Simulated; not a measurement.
# Pd3YbB, PBE: a self-consistent calculation at fixed positions

Program: an electronic-structure code (development build), plane waves with its own PAW datasets. The cell is a slab in vacuum. It was generated, and needn't be a real material.

## Input

Lengths are in Å, energies in eV and positions fractional. Keys for the starting density, mixing and convergence are left out.

```yaml
crystal:
  lattice:
    - [4.083565, 0.0, 0.0]
    - [0.119865, -3.992823, 0.0]
    - [0.0, 0.0, 19.04575549]
  atoms:
    - { symbol: Pd, position: [0.511732, 0.502728, 0.44629366] }
    - { symbol: Pd, position: [0.499245, 0.026843, 0.54838476] }
    - { symbol: Pd, position: [0.968924, 0.530313, 0.55370634] }
    - { symbol: Yb, position: [0.03573, 0.984835, 0.44771356] }
    - { symbol: B, position: [0.515892, 0.528552, 0.54531187] }
kpoints:
  mp_grid: { grid: [5, 5, 1], shift: [0.0, 0.0, 0.0] }
magnetization:
  spin_polarized: false
scf:
  occupations: { method: fermi_dirac }
  lower_state_search: "off"
hamiltonian:
  pseudopotentials: { kind: paw }
  xc: pbe
efield:
  axis: 3
  dipole_correction: true
  amplitude: -0.296
basis:
  ecutwfc: 420
```

## Result

- Free energy: -34868.9325 eV per cell, -6973.7865 eV per atom (its zero depends on the PAW datasets)
- Energy extrapolated to zero smearing: -34868.8376 eV per cell
- Valence electrons: 81
- k-points at the start of the run: 13
- Spin: not polarised

Electrons near each atom are the smooth valence density's integral over a sphere (radii in Å: Pd 1.40, Yb 1.40, B 1.15). The spheres may overlap, only waves up to 11 Å⁻¹ are summed, and the values aren't ionic charges.

| Atom | Electrons |
|---|---|
| Pd 1 | 17.64 |
| Pd 2 | 17.70 |
| Pd 3 | 17.65 |
| Yb 4 | 22.21 |
| B 5 | 3.77 |

Long-wave Fourier components of the smooth valence density, as its integral over the cell times exp(-iG·r), in electrons:

| h k l | d, Å | Re | Im |
|---|---|---|---|
| 0 0 1 | 19.046 | -75.8 | -1.42 |
| 0 0 2 | 9.523 | 61.3 | 2.58 |
| 0 0 3 | 6.349 | -40.7 | -3.32 |
| 0 0 4 | 4.761 | 18.0 | 3.55 |
| 1 0 0 | 4.082 | 2.28 | -0.33 |
| 0 1 0 | 3.993 | 3.04 | 2.69 |
| 1 0 1 | 3.991 | -4.03 | -1.13 |
| 1 0 -1 | 3.991 | -0.14 | 1.79 |
| 0 1 1 | 3.908 | -2.69 | -4.82 |
| 0 1 -1 | 3.908 | -3.47 | -0.19 |
| 0 0 5 | 3.809 | 3.33 | -3.29 |
| 1 0 2 | 3.752 | 5.09 | 2.56 |
| 1 0 -2 | 3.752 | -2.08 | -3.20 |
| 0 1 2 | 3.682 | 2.38 | 6.25 |

This state isn't known to be the ground state.
